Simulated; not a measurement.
# AlB2Fe2, r2SCAN: a self-consistent calculation at fixed positions

Program: an electronic-structure code (development build), plane waves with its own PAW datasets. The cell is strained, with displaced atoms. It was generated, and needn't be a real material.

## Input

Lengths are in Å, energies in eV and positions fractional. Keys for the starting density, mixing and convergence are left out.

```yaml
crystal:
  lattice:
    - [3.013985, 0.019266, -0.05454]
    - [1.470588, -5.648496, -0.039235]
    - [0.053644, -0.006228, -2.962677]
  atoms:
    - { symbol: Al, position: [0.020463, 0.984067, 0.027144] }
    - { symbol: B, position: [0.235471, 0.548516, 0.946052] }
    - { symbol: B, position: [0.757045, 0.431528, 0.986144] }
    - { symbol: Fe, position: [0.384135, 0.312178, 0.470747] }
    - { symbol: Fe, position: [0.611145, 0.722776, 0.472222] }
kpoints:
  mp_grid: { grid: [6, 3, 6], shift: [0.5, 0.0, 0.5] }
magnetization:
  spin_polarized: false
scf:
  occupations: { method: fermi_dirac }
  lower_state_search: "off"
hamiltonian:
  pseudopotentials: { kind: paw }
  xc: r2scan
basis:
  ecutwfc: 500
```

## Result

- Free energy: -9824.7046 eV per cell, -1964.9409 eV per atom (its zero depends on the PAW datasets)
- Energy extrapolated to zero smearing: -9824.6208 eV per cell
- Valence electrons: 41
- k-points at the start of the run: 54
- Spin: not polarised

Electrons near each atom are the smooth valence density's integral over a sphere (radii in Å: Al 1.40, B 1.15, Fe 1.40). The spheres may overlap, only waves up to 11 Å⁻¹ are summed, and the values aren't ionic charges.

| Atom | Electrons |
|---|---|
| Al 1 | 2.25 |
| B 2 | 3.56 |
| B 3 | 3.49 |
| Fe 4 | 16.39 |
| Fe 5 | 16.10 |

Long-wave Fourier components of the smooth valence density, as its integral over the cell times exp(-iG·r), in electrons:

| h k l | d, Å | Re | Im |
|---|---|---|---|
| 0 1 0 | 5.658 | -10.5 | 0.80 |
| 0 0 1 | 2.961 | -19.4 | -3.61 |
| 1 0 0 | 2.920 | -16.6 | -0.33 |
| 1 1 0 | 2.902 | -8.11 | 0.98 |
| 0 2 0 | 2.829 | -16.0 | 4.53 |
| 0 1 1 | 2.628 | 3.85 | -0.24 |
| 0 1 -1 | 2.619 | 3.94 | -1.32 |
| 1 -1 0 | 2.369 | 15.5 | 2.06 |
| 1 2 0 | 2.339 | 17.7 | -4.11 |
| 1 0 1 | 2.115 | 13.2 | 2.64 |
| 1 1 1 | 2.111 | 7.52 | 0.71 |
| 0 2 1 | 2.050 | 15.3 | -0.25 |
| 1 0 -1 | 2.045 | 12.5 | -2.10 |
| 0 2 -1 | 2.041 | 13.9 | -5.69 |

This state isn't known to be the ground state.
